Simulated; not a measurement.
# Mg2Te2, LDA with spin-orbit coupling: a self-consistent calculation at fixed positions

Program: an electronic-structure code (development build), plane waves with its own PAW datasets. The cell matches entry 9008870 of the Crystallography Open Database, at 1.034 times its volume per atom.

## Input

Lengths are in Å, energies in eV and positions fractional. Keys for the starting density, mixing and convergence are left out.

```yaml
crystal:
  lattice:
    - [2.285238, 3.958143, 0.0]
    - [-2.285238, 3.958143, 0.0]
    - [0.0, 0.0, 7.411856]
  atoms:
    - { symbol: Mg, position: [0.33333, 0.33334, 0.0] }
    - { symbol: Mg, position: [0.66666, 0.66667, 0.5] }
    - { symbol: Te, position: [0.33333, 0.33334, 0.385] }
    - { symbol: Te, position: [0.66666, 0.66667, 0.885] }
kpoints:
  mp_grid: { grid: [5, 5, 3], shift: [0.0, 0.0, 0.5] }
magnetization:
  noncollinear: true
  spin_orbit: true
scf:
  occupations: { method: fermi_dirac, width: 0.0215 }
hamiltonian:
  pseudopotentials: { kind: paw_fr }
  xc: lda
basis:
  ecutwfc: 420
```

## Result

- Free energy: -17466.2332 eV per cell, -4366.5583 eV per atom (its zero depends on the PAW datasets)
- Energy extrapolated to zero smearing: -17466.2332 eV per cell
- Valence electrons: 52
- k-points at the start of the run: 10
- Spin: spinor wavefunctions, with every site's spin moment under 0.01 μB

Electrons near each atom are the smooth valence density's integral over a sphere (radii in Å: Mg 1.40, Te 1.40). The spheres may overlap, only waves up to 11 Å⁻¹ are summed, and the values aren't ionic charges.

| Atom | Electrons |
|---|---|
| Mg 1 | 8.90 |
| Mg 2 | 8.90 |
| Te 3 | 14.26 |
| Te 4 | 14.26 |

Long-wave Fourier components of the smooth valence density, as its integral over the cell times exp(-iG·r), in electrons:

| h k l | d, Å | Re | Im |
|---|---|---|---|
| 1 1 0 | 3.958 | -19.4 | 0.00 |
| 0 1 0 | 3.958 | -19.4 | 0.00 |
| 1 0 0 | 3.958 | -19.4 | 0.00 |
| 0 0 2 | 3.706 | 18.1 | 22.1 |
| 1 1 1 | 3.491 | 12.2 | -0.87 |
| 1 1 -1 | 3.491 | -12.2 | -0.87 |
| 0 1 1 | 3.491 | -12.2 | 0.87 |
| 0 1 -1 | 3.491 | 12.2 | 0.87 |
| 1 0 1 | 3.491 | -12.2 | 0.87 |
| 1 0 -1 | 3.491 | 12.2 | 0.87 |
| 0 1 2 | 2.705 | -7.85 | -8.45 |
| 0 1 -2 | 2.705 | -7.85 | 8.45 |
| 1 0 2 | 2.705 | -7.85 | -8.45 |
| 1 0 -2 | 2.705 | -7.85 | 8.45 |

This state isn't known to be the ground state.
